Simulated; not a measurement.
# Fe6Ga6Sc, PBE: a self-consistent calculation at fixed positions

Program: an electronic-structure code (development build), plane waves with its own PAW datasets. The cell is a slab in vacuum. It was generated, and needn't be a real material.

## Input

Lengths are in Å, energies in eV and positions fractional. Keys for the starting density, mixing and convergence are left out.

```yaml
crystal:
  lattice:
    - [6.185392, 0.0, 0.0]
    - [-1.834303, 4.564969, 0.0]
    - [0.0, 0.0, 13.2918]
  atoms:
    - { symbol: Fe, position: [0.731101, 0.662202, 0.152325] }
    - { symbol: Fe, position: [0.264908, 0.927494, 0.366325] }
    - { symbol: Ga, position: [0.172233, 0.879241, 0.186049] }
    - { symbol: Ga, position: [0.832193, 0.720496, 0.335341] }
    - { symbol: Ga, position: [0.353134, 0.465587, 0.409046] }
    - { symbol: Ga, position: [0.654658, 0.102449, 0.103665] }
    - { symbol: Sc, position: [0.002118, 0.282497, 0.252925] }
    - { symbol: Ga, position: [0.624064, 0.099089, 0.416902] }
    - { symbol: Ga, position: [0.351974, 0.467942, 0.111494] }
    - { symbol: Fe, position: [0.981945, 0.545028, 0.037417] }
    - { symbol: Fe, position: [0.998963, 0.034421, 0.031459] }
    - { symbol: Fe, position: [0.507635, 0.788883, 0.259106] }
    - { symbol: Fe, position: [0.494998, 0.314099, 0.264622] }
kpoints:
  mp_grid: { grid: [3, 4, 1], shift: [0.5, 0.0, 0.0] }
magnetization:
  spin_polarized: false
scf:
  occupations: { method: fermi_dirac }
  lower_state_search: "off"
hamiltonian:
  pseudopotentials: { kind: paw }
  xc: pbe
basis:
  ecutwfc: 420
```

## Result

- Free energy: -51711.1509 eV per cell, -3977.7808 eV per atom (its zero depends on the PAW datasets)
- Energy extrapolated to zero smearing: -51710.7748 eV per cell
- Valence electrons: 185
- k-points at the start of the run: 7
- Spin: not polarised

Electrons near each atom are the smooth valence density's integral over a sphere (radii in Å: Fe 1.40, Ga 1.40, Sc 1.40). The spheres may overlap, only waves up to 11 Å⁻¹ are summed, and the values aren't ionic charges.

| Atom | Electrons |
|---|---|
| Fe 1 | 16.31 |
| Fe 2 | 16.07 |
| Ga 3 | 12.39 |
| Ga 4 | 12.27 |
| Ga 5 | 12.07 |
| Ga 6 | 12.16 |
| Sc 7 | 9.58 |
| Ga 8 | 12.15 |
| Ga 9 | 12.32 |
| Fe 10 | 15.62 |
| Fe 11 | 15.57 |
| Fe 12 | 16.44 |
| Fe 13 | 16.34 |

Long-wave Fourier components of the smooth valence density, as its integral over the cell times exp(-iG·r), in electrons:

| h k l | d, Å | Re | Im |
|---|---|---|---|
| 0 0 1 | 13.292 | 23.3 | -125 |
| 0 0 2 | 6.646 | -16.6 | -7.15 |
| 1 0 0 | 5.739 | -11.5 | 0.81 |
| 1 0 1 | 5.269 | 30.7 | 33.5 |
| 1 0 -1 | 5.269 | 31.4 | -10.4 |
| 0 1 0 | 4.565 | 3.72 | 11.9 |
| 1 -1 0 | 4.477 | 8.27 | -8.47 |
| 0 0 3 | 4.431 | 18.7 | -30.5 |
| 1 0 2 | 4.344 | 41.5 | -12.7 |
| 1 0 -2 | 4.344 | 15.3 | 15.7 |
| 0 1 1 | 4.317 | 5.56 | 0.40 |
| 0 1 -1 | 4.317 | -20.5 | 3.85 |
| 1 -1 1 | 4.243 | -1.64 | -5.56 |
| 1 -1 -1 | 4.243 | 16.2 | 11.4 |

This state isn't known to be the ground state.
